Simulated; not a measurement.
# CaMg2Bi2, r2SCAN: a self-consistent calculation at fixed positions

Program: an electronic-structure code (development build), plane waves with its own PAW datasets. The cell is strained, with displaced atoms. It was generated, and needn't be a real material.

## Input

Lengths are in Å, energies in eV and positions fractional. Keys for the starting density, mixing and convergence are left out.

```yaml
crystal:
  lattice:
    - [4.717706, -0.002421, 0.000504]
    - [-2.36095, 4.084741, -1.5e-05]
    - [0.000816, 0.000443, 7.637877]
  atoms:
    - { symbol: Ca, position: [0.981372, 0.963297, 0.000979] }
    - { symbol: Mg, position: [0.283399, 0.578474, 0.596898] }
    - { symbol: Mg, position: [0.723522, 0.334415, 0.391728] }
    - { symbol: Bi, position: [0.352006, 0.646744, 0.211628] }
    - { symbol: Bi, position: [0.618307, 0.272405, 0.725498] }
kpoints:
  mp_grid: { grid: [5, 5, 3], shift: [0.0, 0.0, 0.0] }
magnetization:
  spin_polarized: false
scf:
  occupations: { method: fermi_dirac }
  lower_state_search: "off"
hamiltonian:
  pseudopotentials: { kind: paw }
  xc: r2scan
basis:
  ecutwfc: 500
```

## Result

- Free energy: -30499.4169 eV per cell, -6099.8834 eV per atom (its zero depends on the PAW datasets)
- Energy extrapolated to zero smearing: -30499.4166 eV per cell
- Valence electrons: 60
- k-points at the start of the run: 38
- Spin: not polarised

Electrons near each atom are the smooth valence density's integral over a sphere (radii in Å: Ca 1.40, Mg 1.40, Bi 1.40). The spheres may overlap, only waves up to 11 Å⁻¹ are summed, and the values aren't ionic charges.

| Atom | Electrons |
|---|---|
| Ca 1 | 8.36 |
| Mg 2 | 8.91 |
| Mg 3 | 8.96 |
| Bi 4 | 13.08 |
| Bi 5 | 13.14 |

Long-wave Fourier components of the smooth valence density, as the integral over the cell of the density times exp(-iG·r), in electrons:

| h k l | d, Å | Re | Im |
|---|---|---|---|
| 0 0 1 | 7.638 | -4.81 | -0.37 |
| 1 -1 0 | 4.087 | -10.4 | 3.18 |
| 0 1 0 | 4.083 | -12.2 | -3.56 |
| 1 0 0 | 4.083 | -10.1 | -0.44 |
| 0 0 2 | 3.819 | -7.41 | -7.48 |
| 1 -1 1 | 3.604 | 22.2 | 0.11 |
| 1 -1 -1 | 3.603 | 3.41 | 0.85 |
| 1 0 1 | 3.601 | 3.48 | -3.35 |
| 0 1 1 | 3.601 | 24.0 | 9.66 |
| 0 1 -1 | 3.601 | 3.01 | 4.06 |
| 1 0 -1 | 3.601 | 13.1 | -0.23 |
| 1 -1 2 | 2.791 | 20.9 | -0.96 |
| 1 -1 -2 | 2.790 | -2.71 | 1.50 |
| 1 0 2 | 2.789 | -0.62 | 4.00 |

This state isn't known to be the ground state.
